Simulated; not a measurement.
# Bi4Te4Cl4, r2SCAN: a self-consistent calculation at fixed positions

Program: an electronic-structure code (development build), plane waves with its own PAW datasets. The cell is a known structure type with other elements put in, at an estimated volume. It was generated, and needn't be a real material.

## Input

Lengths are in Å, energies in eV and positions fractional. Keys for the starting density, mixing and convergence are left out.

```yaml
crystal:
  lattice:
    - [8.300425, 0.0, 0.0]
    - [0.0, 10.039167, 0.0]
    - [0.0, 0.0, 4.150212]
  atoms:
    - { symbol: Bi, position: [0.138, 0.135, 0.25] }
    - { symbol: Bi, position: [0.862, 0.865, 0.75] }
    - { symbol: Bi, position: [0.638, 0.365, 0.25] }
    - { symbol: Bi, position: [0.362, 0.635, 0.75] }
    - { symbol: Te, position: [0.8, 0.04, 0.25] }
    - { symbol: Te, position: [0.2, 0.96, 0.75] }
    - { symbol: Te, position: [0.3, 0.46, 0.25] }
    - { symbol: Te, position: [0.7, 0.54, 0.75] }
    - { symbol: Cl, position: [0.48, 0.82, 0.25] }
    - { symbol: Cl, position: [0.52, 0.18, 0.75] }
    - { symbol: Cl, position: [0.98, 0.68, 0.25] }
    - { symbol: Cl, position: [0.02, 0.32, 0.75] }
kpoints:
  mp_grid: { grid: [2, 2, 4], shift: [0.0, 0.0, 0.0] }
magnetization:
  spin_polarized: false
scf:
  occupations: { method: fermi_dirac, width: 0.0202 }
  lower_state_search: "off"
hamiltonian:
  pseudopotentials: { kind: paw }
  xc: r2scan
basis:
  ecutwfc: 500
```

## Result

- Free energy: -81962.6273 eV per cell, -6830.2189 eV per atom (its zero depends on the PAW datasets)
- Energy extrapolated to zero smearing: -81962.6273 eV per cell
- Valence electrons: 152
- k-points at the start of the run: 12
- Spin: not polarised

Electrons near each atom are the smooth valence density's integral over a sphere (radii in Å: Bi 1.40, Te 1.40, Cl 1.28). The spheres may overlap, only waves up to 11 Å⁻¹ are summed, and the values aren't ionic charges.

| Atom | Electrons |
|---|---|
| Bi 1 | 12.78 |
| Bi 2 | 12.78 |
| Bi 3 | 12.78 |
| Bi 4 | 12.78 |
| Te 5 | 14.22 |
| Te 6 | 14.22 |
| Te 7 | 14.22 |
| Te 8 | 14.22 |
| Cl 9 | 6.20 |
| Cl 10 | 6.20 |
| Cl 11 | 6.20 |
| Cl 12 | 6.20 |

Long-wave Fourier components of the smooth valence density, as the integral over the cell of the density times exp(-iG·r), in electrons:

| h k l | d, Å | Re | Im |
|---|---|---|---|
| 1 1 0 | 6.397 | 27.9 | 0.00 |
| 1 -1 0 | 6.397 | 27.9 | 0.00 |
| 0 2 0 | 5.020 | 25.2 | 0.00 |
| 1 2 0 | 4.295 | -7.74 | 0.00 |
| 1 -2 0 | 4.295 | 7.74 | 0.00 |
| 2 0 0 | 4.150 | -25.4 | 0.00 |
| 2 1 0 | 3.835 | -26.5 | 0.00 |
| 2 -1 0 | 3.835 | 26.5 | 0.00 |
| 0 1 1 | 3.835 | -23.5 | 0.00 |
| 0 1 -1 | 3.835 | 23.5 | 0.00 |
| 1 1 1 | 3.482 | 19.9 | 0.00 |
| 1 1 -1 | 3.482 | -19.9 | 0.00 |
| 1 -1 1 | 3.482 | 19.9 | 0.00 |
| 1 -1 -1 | 3.482 | -19.9 | 0.00 |

This state isn't known to be the ground state.
